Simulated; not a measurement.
# Ru3La3Si3, PBE: a self-consistent calculation at fixed positions

Program: an electronic-structure code (development build), plane waves with its own PAW datasets. The cell is a known structure type with other elements put in, at an estimated volume. It was generated, and needn't be a real material.

## Input

Lengths are in Å, energies in eV and positions fractional. Keys for the starting density, mixing and convergence are left out.

```yaml
crystal:
  lattice:
    - [3.646155, 6.315326, 0.0]
    - [-3.646155, 6.315326, 0.0]
    - [0.0, 0.0, 4.005981]
  atoms:
    - { symbol: Ru, position: [0.248, 0.752, 0.0] }
    - { symbol: Ru, position: [0.752, 0.0, 0.0] }
    - { symbol: Ru, position: [0.0, 0.248, 0.0] }
    - { symbol: La, position: [0.58, 0.42, 0.5] }
    - { symbol: La, position: [0.42, 0.0, 0.5] }
    - { symbol: La, position: [0.0, 0.58, 0.5] }
    - { symbol: Si, position: [0.0, 0.0, 0.5] }
    - { symbol: Si, position: [0.3333, 0.3334, 0.0] }
    - { symbol: Si, position: [0.6667, 0.6666, 0.0] }
kpoints:
  mp_grid: { grid: [3, 3, 5], shift: [0.0, 0.0, 0.5] }
magnetization:
  spin_polarized: false
scf:
  occupations: { method: fermi_dirac, width: 0.022 }
  lower_state_search: "off"
hamiltonian:
  pseudopotentials: { kind: paw }
  xc: pbe
basis:
  ecutwfc: 420
```

## Result

- Free energy: -38297.2699 eV per cell, -4255.2522 eV per atom (its zero depends on the PAW datasets)
- Energy extrapolated to zero smearing: -38297.2628 eV per cell
- Valence electrons: 93
- k-points at the start of the run: 12
- Spin: not polarised

Electrons near each atom are the smooth valence density's integral over a sphere (radii in Å: Ru 1.40, La 1.40, Si 1.40). The spheres may overlap, only waves up to 11 Å⁻¹ are summed, and the values aren't ionic charges.

| Atom | Electrons |
|---|---|
| Ru 1 | 14.95 |
| Ru 2 | 14.95 |
| Ru 3 | 14.95 |
| La 4 | 8.35 |
| La 5 | 8.35 |
| La 6 | 8.35 |
| Si 7 | 3.31 |
| Si 8 | 3.43 |
| Si 9 | 3.43 |

Long-wave Fourier components of the smooth valence density, as its integral over the cell times exp(-iG·r), in electrons:

| h k l | d, Å | Re | Im |
|---|---|---|---|
| 1 0 0 | 6.315 | 8.06 | 0.00 |
| 1 1 0 | 6.315 | 8.06 | 0.00 |
| 0 1 0 | 6.315 | 8.06 | 0.00 |
| 0 0 1 | 4.006 | 19.8 | 0.00 |
| 2 1 0 | 3.646 | -12.4 | -12.5 |
| 1 2 0 | 3.646 | -12.4 | 12.5 |
| 1 -1 0 | 3.646 | -12.4 | 12.5 |
| 1 0 1 | 3.383 | 11.7 | 0.00 |
| 1 0 -1 | 3.383 | 11.7 | 0.00 |
| 1 1 1 | 3.383 | 11.7 | 0.00 |
| 1 1 -1 | 3.383 | 11.7 | 0.00 |
| 0 1 1 | 3.383 | 11.7 | 0.00 |
| 0 1 -1 | 3.383 | 11.7 | 0.00 |
| 2 0 0 | 3.158 | -1.15 | 0.00 |

This state isn't known to be the ground state.
